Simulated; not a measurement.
# Cd2Er4S8, r2SCAN: a self-consistent calculation at fixed positions

Program: an electronic-structure code (development build), plane waves with its own PAW datasets. The cell matches entry 1525393 of the Crystallography Open Database, at 1.048 times its volume per atom.

## Input

Lengths are in Å, energies in eV and positions fractional. Keys for the starting density, mixing and convergence are left out.

```yaml
crystal:
  lattice:
    - [0.0, 5.637447, 5.637447]
    - [5.637447, 0.0, 5.637447]
    - [5.637447, 5.637447, 0.0]
  atoms:
    - { symbol: Cd, position: [0.125, 0.125, 0.125] }
    - { symbol: Cd, position: [0.875, 0.875, 0.875] }
    - { symbol: Er, position: [0.5, 0.5, 0.5] }
    - { symbol: Er, position: [0.0, 0.5, 0.5] }
    - { symbol: Er, position: [0.5, 0.5, 0.0] }
    - { symbol: Er, position: [0.5, 0.0, 0.5] }
    - { symbol: S, position: [0.2591, 0.2591, 0.2591] }
    - { symbol: S, position: [0.2773, 0.7409, 0.7409] }
    - { symbol: S, position: [0.2591, 0.2591, 0.7227] }
    - { symbol: S, position: [0.7409, 0.2773, 0.7409] }
    - { symbol: S, position: [0.7227, 0.2591, 0.2591] }
    - { symbol: S, position: [0.7409, 0.7409, 0.7409] }
    - { symbol: S, position: [0.2591, 0.7227, 0.2591] }
    - { symbol: S, position: [0.7409, 0.7409, 0.2773] }
kpoints:
  mp_grid: { grid: [3, 3, 3], shift: [0.0, 0.0, 0.0] }
magnetization:
  spin_polarized: false
scf:
  occupations: { method: methfessel_paxton, width: 0.0218 }
hamiltonian:
  pseudopotentials: { kind: paw }
  xc: r2scan
basis:
  ecutwfc: 500
```

## Result

- Free energy: -72192.6192 eV per cell, -5156.6157 eV per atom (its zero depends on the PAW datasets)
- Energy extrapolated to zero smearing: -72192.6199 eV per cell
- Valence electrons: 176
- k-points at the start of the run: 14 (the crystal's symmetry wasn't imposed)
- Spin: not polarised

Electrons near each atom are the smooth valence density's integral over a sphere (radii in Å: Cd 1.40, Er 1.40, S 1.32). The spheres may overlap, only waves up to 11 Å⁻¹ are summed, and the values aren't ionic charges.

| Atom | Electrons |
|---|---|
| Cd 1 | 18.58 |
| Cd 2 | 18.58 |
| Er 3 | 19.92 |
| Er 4 | 19.92 |
| Er 5 | 19.92 |
| Er 6 | 19.92 |
| S 7 | 5.39 |
| S 8 | 5.39 |
| S 9 | 5.39 |
| S 10 | 5.39 |
| S 11 | 5.39 |
| S 12 | 5.39 |
| S 13 | 5.39 |
| S 14 | 5.39 |

Long-wave Fourier components of the smooth valence density, as its integral over the cell times exp(-iG·r), in electrons:

| h k l | d, Å | Re | Im |
|---|---|---|---|
| 0 0 1 | 6.510 | -17.2 | 0.00 |
| 0 1 0 | 6.510 | -17.2 | 0.00 |
| 1 0 0 | 6.510 | -17.2 | 0.00 |
| 1 1 1 | 6.510 | 17.2 | 0.00 |
| 1 2 1 | 3.986 | -31.5 | 0.00 |
| 2 1 1 | 3.986 | -31.5 | 0.00 |
| 0 1 -1 | 3.986 | 31.5 | 0.00 |
| 1 0 -1 | 3.986 | 31.5 | 0.00 |
| 1 1 2 | 3.986 | -31.5 | 0.00 |
| 1 -1 0 | 3.986 | 31.5 | 0.00 |
| 0 1 2 | 3.400 | -50.8 | 0.00 |
| 0 2 1 | 3.400 | -50.8 | 0.00 |
| 1 0 2 | 3.400 | -50.8 | 0.00 |
| 1 1 -1 | 3.400 | 50.8 | 0.00 |

This state isn't known to be the ground state.
